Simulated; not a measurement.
# NH3, LDA: a self-consistent calculation at fixed positions

Program: an electronic-structure code (development build), plane waves with its own PAW datasets. The system is an isolated atom, molecule or cluster in a periodic box.

## Input

Lengths are in Å, energies in eV and positions fractional. Keys for the starting density, mixing and convergence are left out.

```yaml
crystal:
  lattice:
    - [10.647986, 0.0, 0.0]
    - [0.0, 10.260742, 0.0]
    - [0.0, 0.0, 10.433767]
  atoms:
    - { symbol: "N", position: [0.492058051, 0.538804797, 0.490864974] }
    - { symbol: H, position: [0.465540196, 0.449680825, 0.442223685] }
    - { symbol: H, position: [0.433326891, 0.550319175, 0.557776315] }
    - { symbol: H, position: [0.566673109, 0.496190744, 0.534413473] }
kpoints:
  mp_grid: { grid: [1, 1, 1], shift: [0.0, 0.0, 0.0] }
magnetization:
  spin_polarized: false
scf:
  occupations: { method: cold, width: 0.0163 }
  lower_state_search: "off"
hamiltonian:
  pseudopotentials: { kind: paw }
  xc: lda
basis:
  ecutwfc: 420
```

## Result

- Free energy: -421.1331 eV per cell, -105.2833 eV per atom (its zero depends on the PAW datasets)
- Energy extrapolated to zero smearing: -421.1331 eV per cell
- Valence electrons: 8
- k-points at the start of the run: 1
- Spin: not polarised

Electrons near each atom are the smooth valence density's integral over a sphere (radii in Å: N 1.02, H 0.66). The spheres may overlap, only waves up to 11 Å⁻¹ are summed, and the values aren't ionic charges.

| Atom | Electrons |
|---|---|
| N 1 | 5.44 |
| H 2 | 0.84 |
| H 3 | 1.10 |
| H 4 | 0.97 |

Long-wave Fourier components of the smooth valence density, as its integral over the cell times exp(-iG·r), in electrons:

| h k l | d, Å | Re | Im |
|---|---|---|---|
| 1 0 0 | 10.648 | -7.56 | -0.42 |
| 0 0 1 | 10.434 | -7.56 | -0.18 |
| 0 1 0 | 10.261 | -7.43 | 1.31 |
| 1 0 1 | 7.452 | 7.13 | 0.58 |
| 1 0 -1 | 7.452 | 7.18 | 0.19 |
| 1 1 0 | 7.388 | 7.11 | -0.86 |
| 1 -1 0 | 7.388 | 6.94 | 1.63 |
| 0 1 1 | 7.316 | 7.00 | -1.10 |
| 0 1 -1 | 7.316 | 7.06 | -1.40 |
| 1 1 1 | 6.030 | -6.68 | 0.71 |
| 1 1 -1 | 6.030 | -6.80 | 0.97 |
| 1 -1 1 | 6.030 | -6.57 | -1.75 |
| 1 -1 -1 | 6.030 | -6.57 | -1.33 |
| 2 0 0 | 5.324 | 6.40 | 0.75 |

This state isn't known to be the ground state.
